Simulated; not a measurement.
# K2Cu2O4, PBE with spin-orbit coupling: a self-consistent calculation at fixed positions

Program: an electronic-structure code (development build), plane waves with its own PAW datasets. The cell matches entry 1527505 of the Crystallography Open Database, at 1.000 times its volume per atom.

## Input

Lengths are in Å, energies in eV and positions fractional. Keys for the starting density, mixing and convergence are left out.

```yaml
crystal:
  lattice:
    - [4.369621, 0.0, 0.0]
    - [2.18481, -5.87449, 0.0]
    - [0.0, 0.0, -5.41953]
  atoms:
    - { symbol: K, position: [0.3, 0.4, 0.75] }
    - { symbol: K, position: [0.7, 0.6, 0.25] }
    - { symbol: Cu, position: [0.0, 0.0, 0.75], spin: 1, spin_axis: [0.0, 0.0, -1.0] }
    - { symbol: Cu, position: [0.0, 0.0, 0.25], spin: 1, spin_axis: [0.0, 0.0, -1.0] }
    - { symbol: O, position: [0.106, 0.788, 0.0] }
    - { symbol: O, position: [0.894, 0.212, 0.5] }
    - { symbol: O, position: [0.894, 0.212, 0.0] }
    - { symbol: O, position: [0.106, 0.788, 0.5] }
kpoints:
  mp_grid: { grid: [5, 3, 4], shift: [0.5, 0.5, 0.0] }
magnetization:
  noncollinear: true
  spin_orbit: true
scf:
  occupations: { method: gaussian, width: 0.2804 }
hamiltonian:
  pseudopotentials: { kind: paw_fr }
  xc: pbe
basis:
  ecutwfc: 420
```

## Result

- Free energy: -18594.6982 eV per cell, -2324.3373 eV per atom (its zero depends on the PAW datasets)
- Energy extrapolated to zero smearing: -18594.6955 eV per cell
- Valence electrons: 80
- k-points at the start of the run: 24
- Spin: spinor wavefunctions, with every site's spin moment under 0.01 μB

Electrons near each atom are the smooth valence density's integral over a sphere (radii in Å: K 1.40, Cu 1.40, O 0.95). The spheres may overlap, only waves up to 11 Å⁻¹ are summed, and the values aren't ionic charges.

| Atom | Electrons |
|---|---|
| K 1 | 7.88 |
| K 2 | 7.88 |
| Cu 3 | 19.77 |
| Cu 4 | 19.77 |
| O 5 | 5.62 |
| O 6 | 5.62 |
| O 7 | 5.62 |
| O 8 | 5.62 |

Long-wave Fourier components of the smooth valence density, as its integral over the cell times exp(-iG·r), in electrons:

| h k l | d, Å | Re | Im |
|---|---|---|---|
| 0 1 0 | 5.875 | 28.1 | 0.00 |
| 1 1 0 | 4.096 | 44.6 | 0.00 |
| 1 0 0 | 4.096 | 44.6 | 0.00 |
| 0 1 1 | 3.983 | 7.36 | 0.00 |
| 0 1 -1 | 3.983 | -7.36 | 0.00 |
| 1 1 1 | 3.268 | -10.4 | 0.00 |
| 1 1 -1 | 3.268 | 10.4 | 0.00 |
| 1 0 1 | 3.268 | 10.4 | 0.00 |
| 1 0 -1 | 3.268 | -10.4 | 0.00 |
| 0 2 0 | 2.937 | 15.6 | 0.00 |
| 1 2 0 | 2.916 | 29.0 | 0.00 |
| 1 -1 0 | 2.916 | 29.0 | 0.00 |
| 0 0 2 | 2.710 | -19.8 | 0.00 |
| 0 2 1 | 2.582 | -8.29 | 0.00 |

This state isn't known to be the ground state.
